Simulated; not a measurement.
# Cl6Dy2, PBE: a self-consistent calculation at fixed positions

Program: an electronic-structure code (development build), plane waves with its own PAW datasets. The cell is strained, with displaced atoms. It was generated, and needn't be a real material.

## Input

Lengths are in Å, energies in eV and positions fractional. Keys for the starting density, mixing and convergence are left out.

```yaml
crystal:
  lattice:
    - [3.68323, 0.057451, -0.031871]
    - [1.752676, -5.590326, -0.013327]
    - [0.07105, 0.003756, -8.22299]
  atoms:
    - { symbol: Cl, position: [0.572295, 0.8374, 0.754504] }
    - { symbol: Cl, position: [0.412709, 0.182867, 0.259946] }
    - { symbol: Cl, position: [0.154176, 0.69772, 0.436428] }
    - { symbol: Cl, position: [0.851012, 0.296424, 0.932067] }
    - { symbol: Cl, position: [0.858006, 0.280948, 0.579719] }
    - { symbol: Cl, position: [0.122557, 0.712794, 0.06318] }
    - { symbol: Dy, position: [0.251217, 0.505983, 0.751736] }
    - { symbol: Dy, position: [0.746402, 0.491368, 0.256158] }
kpoints:
  mp_grid: { grid: [5, 3, 3], shift: [0.0, 0.0, 0.0] }
magnetization:
  spin_polarized: false
scf:
  occupations: { method: fermi_dirac }
  lower_state_search: "off"
hamiltonian:
  pseudopotentials: { kind: paw }
  xc: pbe
basis:
  ecutwfc: 420
```

## Result

- Free energy: -27695.7292 eV per cell, -3461.9661 eV per atom (its zero depends on the PAW datasets)
- Energy extrapolated to zero smearing: -27694.9324 eV per cell
- Valence electrons: 82
- k-points at the start of the run: 23
- Spin: not polarised

Electrons near each atom are the smooth valence density's integral over a sphere (radii in Å: Cl 1.28, Dy 1.40). The spheres may overlap, only waves up to 11 Å⁻¹ are summed, and the values aren't ionic charges.

| Atom | Electrons |
|---|---|
| Cl 1 | 6.26 |
| Cl 2 | 6.31 |
| Cl 3 | 6.31 |
| Cl 4 | 6.30 |
| Cl 5 | 6.29 |
| Cl 6 | 6.27 |
| Dy 7 | 17.93 |
| Dy 8 | 17.94 |

Long-wave Fourier components of the smooth valence density, as the integral over the cell of the density times exp(-iG·r), in electrons:

| h k l | d, Å | Re | Im |
|---|---|---|---|
| 0 0 1 | 8.222 | -0.50 | 0.80 |
| 0 1 0 | 5.617 | -34.4 | -0.72 |
| 0 1 -1 | 4.639 | 2.66 | -0.04 |
| 0 1 1 | 4.637 | -1.98 | 1.16 |
| 0 0 2 | 4.111 | -27.1 | 1.95 |
| 1 0 0 | 3.531 | 2.77 | -0.09 |
| 1 1 0 | 3.466 | 4.54 | 0.55 |
| 0 1 -2 | 3.318 | 20.5 | 2.68 |
| 0 1 2 | 3.317 | 20.5 | -0.33 |
| 1 0 1 | 3.265 | 18.3 | 0.37 |
| 1 0 -1 | 3.225 | -16.9 | -0.02 |
| 1 1 1 | 3.213 | -17.0 | 0.44 |
| 1 1 -1 | 3.176 | 16.4 | 0.46 |
| 0 2 0 | 2.808 | 9.54 | 0.48 |

This state isn't known to be the ground state. Spin polarisation was switched off, and a magnetic state may lie much lower.
